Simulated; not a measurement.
# Si2Li2Ga2, PBE with spin-orbit coupling: a self-consistent calculation at fixed positions

Program: an electronic-structure code (development build), plane waves with its own PAW datasets. The cell is strained, with displaced atoms. It was generated, and needn't be a real material.

## Input

Lengths are in Å, energies in eV and positions fractional. Keys for the starting density, mixing and convergence are left out.

```yaml
crystal:
  lattice:
    - [-3.084851, 6.308161, 3.276926]
    - [3.059404, 0.072079, 3.10732]
    - [3.142048, 3.187962, -0.010565]
  atoms:
    - { symbol: Si, position: [0.247489, 0.759701, 0.506567] }
    - { symbol: Si, position: [0.748909, 0.248713, 0.504123] }
    - { symbol: Li, position: [0.98976, 0.9955, 0.018786] }
    - { symbol: Li, position: [0.494088, 0.497536, 0.018716] }
    - { symbol: Ga, position: [0.124033, 0.364783, 0.22968] }
    - { symbol: Ga, position: [0.635066, 0.889198, 0.253458] }
kpoints:
  mp_grid: { grid: [3, 5, 5], shift: [0.0, 0.5, 0.0] }
magnetization:
  noncollinear: true
  spin_orbit: true
scf:
  occupations: { method: fermi_dirac, width: 0.0728 }
hamiltonian:
  pseudopotentials: { kind: paw_fr }
  xc: pbe
basis:
  ecutwfc: 420
```

## Result

- Free energy: -9247.5208 eV per cell, -1541.2535 eV per atom (its zero depends on the PAW datasets)
- Energy extrapolated to zero smearing: -9247.5162 eV per cell
- Valence electrons: 40
- k-points at the start of the run: 38
- Spin: spinor wavefunctions, with every site's spin moment under 0.01 μB

Electrons near each atom are the smooth valence density's integral over a sphere (radii in Å: Si 1.40, Li 1.40, Ga 1.40). The spheres may overlap, only waves up to 11 Å⁻¹ are summed, and the values aren't ionic charges.

| Atom | Electrons |
|---|---|
| Si 1 | 3.00 |
| Si 2 | 3.03 |
| Li 3 | 2.62 |
| Li 4 | 2.57 |
| Ga 5 | 11.99 |
| Ga 6 | 11.98 |

Long-wave Fourier components of the smooth valence density, as the integral over the cell of the density times exp(-iG·r), in electrons:

| h k l | d, Å | Re | Im |
|---|---|---|---|
| 1 0 0 | 7.322 | 0.64 | 0.63 |
| 1 0 1 | 3.806 | 1.62 | -1.47 |
| 0 1 1 | 3.755 | -2.20 | -2.20 |
| 0 1 0 | 3.734 | 1.20 | -1.08 |
| 2 0 0 | 3.661 | -0.51 | -19.6 |
| 0 0 1 | 3.659 | 1.67 | -20.3 |
| 1 1 1 | 3.641 | 0.45 | 19.6 |
| 1 -1 0 | 3.531 | 1.13 | 19.6 |
| 1 1 0 | 3.153 | -12.4 | 1.01 |
| 2 0 1 | 3.152 | -12.4 | -0.02 |
| 1 -1 -1 | 3.105 | -12.4 | 1.97 |
| 2 1 1 | 2.920 | -2.67 | 2.91 |
| 1 0 -1 | 2.915 | 0.43 | -0.49 |
| 2 -1 0 | 2.818 | 0.01 | -0.02 |

This state isn't known to be the ground state.
